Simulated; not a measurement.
# Mo2Al2B2, a composed functional: a self-consistent calculation at fixed positions

Program: an electronic-structure code (development build), plane waves with its own PAW datasets. The cell is disordered. It was generated, and needn't be a real material.

## Input

Lengths are in Å, energies in eV and positions fractional. Keys for the starting density, mixing and convergence are left out.

```yaml
crystal:
  lattice:
    - [4.620707, -0.468997, 0.530099]
    - [-0.142753, 3.765675, 1.233294]
    - [0.227396, -0.377474, 4.319422]
  atoms:
    - { symbol: Mo, position: [0.957165, 0.907101, 0.468287] }
    - { symbol: Mo, position: [0.57451, 0.043535, 0.947772] }
    - { symbol: Al, position: [0.67092, 0.4502, 0.289447] }
    - { symbol: Al, position: [0.200317, 0.507477, 0.161673] }
    - { symbol: B, position: [0.305881, 0.410437, 0.658246] }
    - { symbol: B, position: [0.086513, 0.996576, 0.924996] }
kpoints:
  mp_grid: { grid: [4, 5, 4], shift: [0.5, 0.5, 0.5] }
magnetization:
  spin_polarized: false
scf:
  occupations: { method: methfessel_paxton, width: 0.0111 }
  lower_state_search: "off"
hamiltonian:
  pseudopotentials: { kind: paw }
  xc: { exchange: r2scan, correlation: pbesol }
basis:
  ecutwfc: 500
```

## Result

- Free energy: -11345.0446 eV per cell, -1890.8408 eV per atom (its zero depends on the PAW datasets)
- Energy extrapolated to zero smearing: -11345.0446 eV per cell
- Valence electrons: 40
- k-points at the start of the run: 40
- Spin: not polarised

Electrons near each atom are the smooth valence density's integral over a sphere (radii in Å: Mo 1.40, Al 1.40, B 1.15). The spheres may overlap, only waves up to 11 Å⁻¹ are summed, and the values aren't ionic charges.

| Atom | Electrons |
|---|---|
| Mo 1 | 12.91 |
| Mo 2 | 12.88 |
| Al 3 | 2.93 |
| Al 4 | 3.03 |
| B 5 | 2.85 |
| B 6 | 3.09 |

Long-wave Fourier components of the smooth valence density, as the integral over the cell of the density times exp(-iG·r), in electrons:

| h k l | d, Å | Re | Im |
|---|---|---|---|
| 1 0 0 | 4.558 | 1.60 | 4.42 |
| 0 0 1 | 4.144 | 0.69 | 1.34 |
| 0 1 0 | 3.825 | 15.3 | 1.41 |
| 1 0 1 | 3.428 | -12.9 | -2.97 |
| 0 1 1 | 3.236 | 4.87 | -3.92 |
| 1 -1 0 | 3.156 | 2.13 | -0.85 |
| 1 0 -1 | 2.799 | -12.2 | 4.20 |
| 1 1 0 | 2.747 | 0.56 | 10.7 |
| 1 1 1 | 2.688 | -9.22 | -4.01 |
| 1 -1 -1 | 2.592 | -10.7 | 4.53 |
| 0 1 -1 | 2.519 | 0.31 | -5.62 |
| 1 -1 1 | 2.437 | -11.8 | 0.14 |
| 2 0 0 | 2.279 | 7.77 | -1.74 |
| 2 0 1 | 2.192 | 0.89 | -7.48 |

This state isn't known to be the ground state.
